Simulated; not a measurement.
# Os4Lu2Si4, r2SCAN: a self-consistent calculation at fixed positions

Program: an electronic-structure code (development build), plane waves with its own PAW datasets. The cell is strained, with displaced atoms. It was generated, and needn't be a real material.

## Input

Lengths are in Å, energies in eV and positions fractional. Keys for the starting density, mixing and convergence are left out.

```yaml
crystal:
  lattice:
    - [-2.028205, 1.98513, 4.629872]
    - [4.069238, 0.026002, -0.005669]
    - [2.080208, 6.192764, -4.709642]
  atoms:
    - { symbol: Os, position: [0.130549, 0.15479, 0.613302] }
    - { symbol: Os, position: [0.607759, 0.276147, 0.128082] }
    - { symbol: Os, position: [0.375048, 0.682964, 0.880453] }
    - { symbol: Os, position: [0.854153, 0.691817, 0.385893] }
    - { symbol: Lu, position: [0.950616, 0.953812, 0.967022] }
    - { symbol: Lu, position: [0.474586, 0.993614, 0.501222] }
    - { symbol: Si, position: [0.047539, 0.344714, 0.290531] }
    - { symbol: Si, position: [0.587048, 0.458542, 0.800845] }
    - { symbol: Si, position: [0.425588, 0.646335, 0.178575] }
    - { symbol: Si, position: [0.937064, 0.572004, 0.691679] }
kpoints:
  mp_grid: { grid: [4, 5, 3], shift: [0.0, 0.5, 0.0] }
magnetization:
  spin_polarized: false
scf:
  occupations: { method: gaussian, width: 0.1103 }
  lower_state_search: "off"
hamiltonian:
  pseudopotentials: { kind: paw }
  xc: r2scan
basis:
  ecutwfc: 500
```

## Result

- Free energy: -77637.1575 eV per cell, -7763.7158 eV per atom (its zero depends on the PAW datasets)
- Energy extrapolated to zero smearing: -77637.1427 eV per cell
- Valence electrons: 130
- k-points at the start of the run: 31
- Spin: not polarised

Electrons near each atom are the smooth valence density's integral over a sphere (radii in Å: Os 1.40, Lu 1.40, Si 1.40). The spheres may overlap, only waves up to 11 Å⁻¹ are summed, and the values aren't ionic charges.

| Atom | Electrons |
|---|---|
| Os 1 | 15.31 |
| Os 2 | 15.42 |
| Os 3 | 15.58 |
| Os 4 | 15.29 |
| Lu 5 | 23.02 |
| Lu 6 | 23.01 |
| Si 7 | 4.20 |
| Si 8 | 4.72 |
| Si 9 | 4.53 |
| Si 10 | 4.60 |

Long-wave Fourier components of the smooth valence density, as its integral over the cell times exp(-iG·r), in electrons:

| h k l | d, Å | Re | Im |
|---|---|---|---|
| 0 0 1 | 7.539 | -1.32 | 4.41 |
| 1 0 0 | 4.892 | -2.97 | 3.27 |
| 1 0 -1 | 4.646 | -7.69 | 2.41 |
| 0 0 2 | 3.769 | 34.9 | 6.85 |
| 1 -1 -1 | 3.731 | 35.3 | 1.18 |
| 0 1 0 | 3.724 | 28.0 | 6.94 |
| 1 0 1 | 3.715 | 29.6 | 12.1 |
| 0 1 1 | 3.585 | -11.1 | 11.6 |
| 1 -1 0 | 3.553 | 7.15 | -7.94 |
| 1 0 -2 | 3.409 | 3.74 | -6.20 |
| 1 -1 -2 | 3.168 | 8.57 | -7.24 |
| 0 1 -1 | 3.137 | -3.59 | -3.31 |
| 0 1 2 | 2.902 | 1.42 | 2.30 |
| 1 -1 1 | 2.866 | 4.66 | 15.1 |

This state isn't known to be the ground state.
